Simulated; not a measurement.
# Rh2Si2Tm, PBE +U with spin-orbit coupling: a self-consistent calculation at fixed positions

Program: an electronic-structure code (development build), plane waves with its own PAW datasets. The cell is a known structure type with other elements put in, at an estimated volume. It was generated, and needn't be a real material.

## Input

Lengths are in Å, energies in eV and positions fractional. Keys for the starting density, mixing and convergence are left out.

```yaml
crystal:
  lattice:
    - [0.0, 4.031513, 0.0]
    - [4.031513, 0.0, 0.0]
    - [2.015756, 2.015756, -4.824261]
  atoms:
    - { symbol: Rh, position: [0.75, 0.25, 0.5] }
    - { symbol: Rh, position: [0.25, 0.75, 0.5] }
    - { symbol: Si, position: [0.37, 0.37, 0.26] }
    - { symbol: Si, position: [0.63, 0.63, 0.74] }
    - { symbol: Tm, position: [0.0, 0.0, 0.0] }
kpoints:
  mp_grid: { grid: [5, 5, 4], shift: [0.0, 0.0, 0.0] }
magnetization:
  noncollinear: true
  spin_orbit: true
scf:
  occupations: { method: fermi_dirac }
hamiltonian:
  pseudopotentials: { kind: paw_fr }
  xc: pbe
  hubbard:
    projectors: all-electron-ortho-atomic
    sites: [{ species: Tm, l: f, u_eff: 3.6 }]
basis:
  ecutwfc: 420
```

## Result

- Free energy: -27011.6581 eV per cell, -5402.3316 eV per atom (its zero depends on the PAW datasets)
- Energy extrapolated to zero smearing: -27011.5841 eV per cell
- Valence electrons: 65
- k-points at the start of the run: 33
- Spin: spinor wavefunctions, with every site's spin moment under 0.01 μB

Electrons near each atom are the smooth valence density's integral over a sphere (radii in Å: Rh 1.40, Si 1.40, Tm 1.40). The spheres may overlap, only waves up to 11 Å⁻¹ are summed, and the values aren't ionic charges.

| Atom | Electrons |
|---|---|
| Rh 1 | 16.76 |
| Rh 2 | 16.76 |
| Si 3 | 4.10 |
| Si 4 | 4.10 |
| Tm 5 | 20.80 |

Eigenvalues of the Hubbard occupation matrices (spin and orbital together):

- Tm 5 4f: 0.24 0.24 1.00 1.00 1.00 1.00 1.00 1.00 1.00 1.00 1.00 1.00 1.00 1.00

Long-wave Fourier components of the smooth valence density, as its integral over the cell times exp(-iG·r), in electrons:

| h k l | d, Å | Re | Im |
|---|---|---|---|
| 0 0 1 | 4.824 | -9.12 | 0.00 |
| 0 1 0 | 3.720 | 15.1 | 0.00 |
| 1 0 0 | 3.720 | 15.1 | 0.00 |
| 0 1 1 | 3.720 | 15.1 | 0.00 |
| 1 0 1 | 3.720 | 15.1 | 0.00 |
| 1 1 1 | 2.851 | -3.45 | 0.00 |
| 1 -1 0 | 2.851 | -3.45 | 0.00 |
| 0 1 -1 | 2.514 | 14.9 | 0.00 |
| 1 0 -1 | 2.514 | 14.9 | 0.00 |
| 0 1 2 | 2.514 | 14.9 | 0.00 |
| 1 0 2 | 2.514 | 14.9 | 0.00 |
| 1 1 0 | 2.454 | 31.2 | 0.00 |
| 1 1 2 | 2.454 | 31.2 | 0.00 |
| 1 -1 1 | 2.454 | 31.2 | 0.00 |

A later search on this cell and these settings reached a state 136 meV per atom lower, so the state above isn't the ground state. An open f shell has many self-consistent states, and a run often ends in a higher one.
